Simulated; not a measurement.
# YOs2Al2, a composed functional: a self-consistent calculation at fixed positions

Program: an electronic-structure code (development build), plane waves with its own PAW datasets. The cell is a known structure type with other elements put in, at an estimated volume. It was generated, and needn't be a real material.

## Input

Lengths are in Å, energies in eV and positions fractional. Keys for the starting density, mixing and convergence are left out.

```yaml
crystal:
  lattice:
    - [0.0, 4.097302, 0.0]
    - [4.097302, 0.0, 0.0]
    - [2.048651, 2.048651, -4.800761]
  atoms:
    - { symbol: "Y", position: [0.0, 0.0, 0.0] }
    - { symbol: Os, position: [0.75, 0.25, 0.5] }
    - { symbol: Os, position: [0.25, 0.75, 0.5] }
    - { symbol: Al, position: [0.375, 0.375, 0.25] }
    - { symbol: Al, position: [0.625, 0.625, 0.75] }
kpoints:
  mp_grid: { grid: [3, 3, 2], shift: [0, 0, 0] }
magnetization:
  spin_polarized: false
scf:
  occupations: { method: fermi_dirac }
hamiltonian:
  pseudopotentials: { kind: paw }
  xc: { preset: r2scan0, exx: 0.228 }
basis:
  ecutwfc: 500
```

## Result

The hybrid ran on the mesh above. Its free energy and density were then corrected to a 5×5×4 mesh, by adding the change that an r2SCAN run showed between the two meshes.

- Free energy: -27728.5368 eV per cell, -5545.7074 eV per atom (its zero depends on the PAW datasets)
- Valence electrons: 49
- k-points at the start of the run: 8
- Spin: not polarised

Electrons near each atom are the smooth valence density's integral over a sphere (radii in Å: Y 1.40, Os 1.40, Al 1.40). The spheres may overlap, only waves up to 11 Å⁻¹ are summed, and the values aren't ionic charges.

| Atom | Electrons |
|---|---|
| Y 1 | 8.84 |
| Os 2 | 15.25 |
| Os 3 | 15.25 |
| Al 4 | 3.21 |
| Al 5 | 3.21 |

Long-wave Fourier components of the smooth valence density, as its integral over the cell times exp(-iG·r), in electrons:

| h k l | d, Å | Re | Im |
|---|---|---|---|
| 0 0 1 | 4.801 | -17.8 | 0.00 |
| 0 1 0 | 3.768 | 4.99 | 0.00 |
| 0 1 1 | 3.768 | 4.99 | 0.00 |
| 1 0 0 | 3.768 | 4.99 | 0.00 |
| 1 0 1 | 3.768 | 4.99 | 0.00 |
| 1 1 1 | 2.897 | -11.7 | 0.00 |
| 1 -1 0 | 2.897 | -11.6 | 0.00 |
| 0 1 2 | 2.522 | 4.49 | 0.00 |
| 0 1 -1 | 2.522 | 4.48 | 0.00 |
| 1 0 2 | 2.522 | 4.49 | 0.00 |
| 1 0 -1 | 2.522 | 4.48 | 0.00 |
| 1 1 0 | 2.481 | 18.5 | 0.00 |
| 1 1 2 | 2.481 | 18.5 | 0.00 |
| 1 -1 1 | 2.481 | 18.4 | 0.00 |

This state isn't known to be the ground state.
